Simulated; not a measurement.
# Ni2FeV, PBEsol: a self-consistent calculation at fixed positions

Program: an electronic-structure code (development build), plane waves with its own PAW datasets. The cell is a known structure type with other elements put in, at an estimated volume, with no exact symmetry. It was generated, and needn't be a real material.

## Input

Lengths are in Å, energies in eV and positions fractional. Keys for the starting density, mixing and convergence are left out.

```yaml
crystal:
  lattice:
    - [3.53274326, -0.08688136, -0.0270073]
    - [0.0562689, 3.4833949, -0.0436967]
    - [0.06355438, -0.05981173, 3.53457807]
  atoms:
    - { symbol: Ni, position: [0.020418148, 0.999045807, 0.023008794], spin: 1.25, spin_axis: [-0.58658, -0.65975, -0.46975] }
    - { symbol: Fe, position: [0.997676682, 0.522274771, 0.525610051], spin: 2.5, spin_axis: [-0.98882, 0.0157, 0.14829] }
    - { symbol: Ni, position: [0.493520954, 0.97934999, 0.516634988], spin: 1.25, spin_axis: [-0.40224, 0.67545, 0.61804] }
    - { symbol: V, position: [0.499764625, 0.501703373, 0.968264818] }
kpoints:
  mp_grid: { grid: [5, 5, 5], shift: [0.0, 0.5, 0.0] }
magnetization:
  noncollinear: true
  spin_orbit: false
scf:
  occupations: { method: fermi_dirac, width: 0.032 }
hamiltonian:
  pseudopotentials: { kind: paw }
  xc: pbesol
basis:
  ecutwfc: 420
```

## Result

The moments were held by a constraint that the input above leaves out: spin_locking {"lock_directions": true}.

- Free energy: -18944.6287 eV per cell, -4736.1572 eV per atom (its zero depends on the PAW datasets)
- Energy extrapolated to zero smearing: -18944.6249 eV per cell
- Valence electrons: 65
- k-points at the start of the run: 63
- Spin: spinor wavefunctions
- Total spin moment of the cell: about (-0.8, 0.0, 0.1) μB

Electrons near each atom are the smooth valence density's integral over a sphere (radii in Å: Ni 1.38, Fe 1.40, V 1.40). The spheres may overlap, only waves up to 11 Å⁻¹ are summed, and the values aren't ionic charges. The spin moments are the program's own, under a smooth weight round each atom that overlaps its neighbours', so an atom can show some of a neighbour's spin and they needn't add up to the total.

| Atom | Electrons | Spin moment (x, y, z), μB |
|---|---|---|
| Ni 1 | 18.23 | -0.03, -0.03, -0.02 |
| Fe 2 | 16.28 | -1.46, 0.02, 0.22 |
| Ni 3 | 18.27 | -0.03, 0.03, 0.03 |
| V 4 | 12.77 | 0.62, -0.01, -0.09 |

Long-wave Fourier components of the smooth valence density, as its integral over the cell times exp(-iG·r), in electrons:

| h k l | d, Å | Re | Im |
|---|---|---|---|
| 0 0 1 | 3.534 | -3.27 | 3.30 |
| 1 0 0 | 3.534 | 3.07 | -2.30 |
| 0 1 0 | 3.482 | 7.45 | 3.81 |
| 0 1 -1 | 2.517 | 3.36 | 0.74 |
| 1 0 1 | 2.512 | 7.09 | -4.08 |
| 1 -1 0 | 2.490 | -2.93 | -2.02 |
| 1 0 -1 | 2.486 | 7.47 | 1.61 |
| 1 1 0 | 2.470 | -2.81 | -2.38 |
| 0 1 1 | 2.445 | 2.52 | -6.29 |
| 1 -1 1 | 2.063 | 35.1 | -3.83 |
| 1 1 -1 | 2.038 | 34.9 | 2.22 |
| 1 1 1 | 2.012 | 34.2 | -3.37 |
| 1 -1 -1 | 2.009 | 34.4 | 1.81 |
| 0 0 2 | 1.767 | 29.3 | -5.04 |
